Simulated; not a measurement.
# Lu2Na4, r2SCAN: a self-consistent calculation at fixed positions

Program: an electronic-structure code (development build), plane waves with its own PAW datasets. The cell is a known structure type with other elements put in, then strained and with its atoms displaced. It was generated, and needn't be a real material.

## Input

Lengths are in Å, energies in eV and positions fractional. Keys for the starting density, mixing and convergence are left out.

```yaml
crystal:
  lattice:
    - [-0.008945, 4.165311, 4.186727]
    - [4.131121, -0.012179, 4.189961]
    - [4.094046, 4.131469, 0.024896]
  atoms:
    - { symbol: Lu, position: [0.981557, 0.04361, 0.957112] }
    - { symbol: Lu, position: [0.225987, 0.210308, 0.271715] }
    - { symbol: Na, position: [0.623172, 0.680155, 0.570507] }
    - { symbol: Na, position: [0.118912, 0.634822, 0.588772] }
    - { symbol: Na, position: [0.612511, 0.659498, 0.107667] }
    - { symbol: Na, position: [0.645955, 0.095695, 0.652732] }
kpoints:
  mp_grid: { grid: [4, 4, 4], shift: [0.0, 0.5, 0.5] }
magnetization:
  spin_polarized: false
scf:
  occupations: { method: fermi_dirac, width: 0.0385 }
  lower_state_search: "off"
hamiltonian:
  pseudopotentials: { kind: paw }
  xc: r2scan
basis:
  ecutwfc: 500
```

## Result

- Free energy: -35437.8053 eV per cell, -5906.3009 eV per atom (its zero depends on the PAW datasets)
- Energy extrapolated to zero smearing: -35437.7933 eV per cell
- Valence electrons: 86
- k-points at the start of the run: 32
- Spin: not polarised

Electrons near each atom are the smooth valence density's integral over a sphere (radii in Å: Lu 1.40, Na 1.40). The spheres may overlap, only waves up to 11 Å⁻¹ are summed, and the values aren't ionic charges.

| Atom | Electrons |
|---|---|
| Lu 1 | 22.79 |
| Lu 2 | 22.79 |
| Na 3 | 8.48 |
| Na 4 | 8.49 |
| Na 5 | 8.48 |
| Na 6 | 8.50 |

Long-wave Fourier components of the smooth valence density, as its integral over the cell times exp(-iG·r), in electrons:

| h k l | d, Å | Re | Im |
|---|---|---|---|
| 0 1 0 | 4.811 | 19.3 | -11.1 |
| 1 0 0 | 4.806 | 13.6 | -7.02 |
| 1 1 1 | 4.792 | 4.82 | 11.6 |
| 0 0 1 | 4.754 | 5.34 | -6.25 |
| 1 1 0 | 4.176 | -2.34 | -10.5 |
| 1 0 1 | 4.154 | -4.46 | 7.65 |
| 0 1 1 | 4.117 | 2.06 | -2.27 |
| 2 1 1 | 2.953 | 31.8 | 7.62 |
| 1 2 1 | 2.942 | 31.4 | 6.68 |
| 1 -1 0 | 2.941 | 32.1 | 10.3 |
| 0 1 -1 | 2.937 | 29.0 | -8.55 |
| 1 0 -1 | 2.922 | 32.4 | 1.78 |
| 1 1 2 | 2.908 | 31.6 | 6.41 |
| 2 2 1 | 2.519 | 33.0 | -21.5 |

This state isn't known to be the ground state.
